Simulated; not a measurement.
# Cs2InTlCl6, PBE: a self-consistent calculation at fixed positions

Program: an electronic-structure code (development build), plane waves with its own PAW datasets. The cell is a known structure type with other elements put in, then strained and with its atoms displaced. It was generated, and needn't be a real material.

## Input

Lengths are in Å, energies in eV and positions fractional. Keys for the starting density, mixing and convergence are left out.

```yaml
crystal:
  lattice:
    - [0.063898, 5.258017, 5.171289]
    - [5.323754, -0.000765, 5.235952]
    - [5.310405, 5.309331, 0.012584]
  atoms:
    - { symbol: Cs, position: [0.238855, 0.286341, 0.272688] }
    - { symbol: Cs, position: [0.798335, 0.73641, 0.734586] }
    - { symbol: In, position: [0.999299, 0.979509, 0.020868] }
    - { symbol: Tl, position: [0.511305, 0.472834, 0.492559] }
    - { symbol: Cl, position: [0.777591, 0.238086, 0.232076] }
    - { symbol: Cl, position: [0.203681, 0.786718, 0.257649] }
    - { symbol: Cl, position: [0.223732, 0.699567, 0.79413] }
    - { symbol: Cl, position: [0.765012, 0.211457, 0.795473] }
    - { symbol: Cl, position: [0.217606, 0.262527, 0.781418] }
    - { symbol: Cl, position: [0.798825, 0.737584, 0.241643] }
kpoints:
  mp_grid: { grid: [3, 3, 3], shift: [0.5, 0.5, 0.0] }
magnetization:
  spin_polarized: false
scf:
  occupations: { method: fermi_dirac }
  lower_state_search: "off"
hamiltonian:
  pseudopotentials: { kind: paw }
  xc: pbe
basis:
  ecutwfc: 420
```

## Result

- Free energy: -34873.5612 eV per cell, -3487.3561 eV per atom (its zero depends on the PAW datasets)
- Energy extrapolated to zero smearing: -34873.5611 eV per cell
- Valence electrons: 86
- k-points at the start of the run: 14
- Spin: not polarised

Electrons near each atom are the smooth valence density's integral over a sphere (radii in Å: Cs 1.40, In 1.40, Tl 1.40, Cl 1.28). The spheres may overlap, only waves up to 11 Å⁻¹ are summed, and the values aren't ionic charges.

| Atom | Electrons |
|---|---|
| Cs 1 | 6.69 |
| Cs 2 | 6.70 |
| In 3 | 11.61 |
| Tl 4 | 11.31 |
| Cl 5 | 6.29 |
| Cl 6 | 6.30 |
| Cl 7 | 6.24 |
| Cl 8 | 6.26 |
| Cl 9 | 6.26 |
| Cl 10 | 6.33 |

Long-wave Fourier components of the smooth valence density, as its integral over the cell times exp(-iG·r), in electrons:

| h k l | d, Å | Re | Im |
|---|---|---|---|
| 0 1 0 | 6.099 | -1.46 | -0.54 |
| 1 1 1 | 6.097 | 1.74 | -2.02 |
| 0 0 1 | 6.077 | 3.68 | -2.39 |
| 1 0 0 | 5.999 | 9.87 | 0.59 |
| 0 1 1 | 5.285 | 19.8 | -0.65 |
| 1 0 1 | 5.284 | 20.4 | -1.52 |
| 1 1 0 | 5.197 | 19.4 | 8.45 |
| 1 1 2 | 3.755 | 16.3 | -1.45 |
| 1 2 1 | 3.733 | 16.0 | -0.63 |
| 0 1 -1 | 3.724 | 16.2 | 3.12 |
| 1 -1 0 | 3.719 | 16.3 | -2.84 |
| 2 1 1 | 3.687 | 16.5 | 0.09 |
| 1 0 -1 | 3.678 | 16.8 | 0.94 |
| 1 2 2 | 3.200 | -2.62 | -1.62 |

This state isn't known to be the ground state.
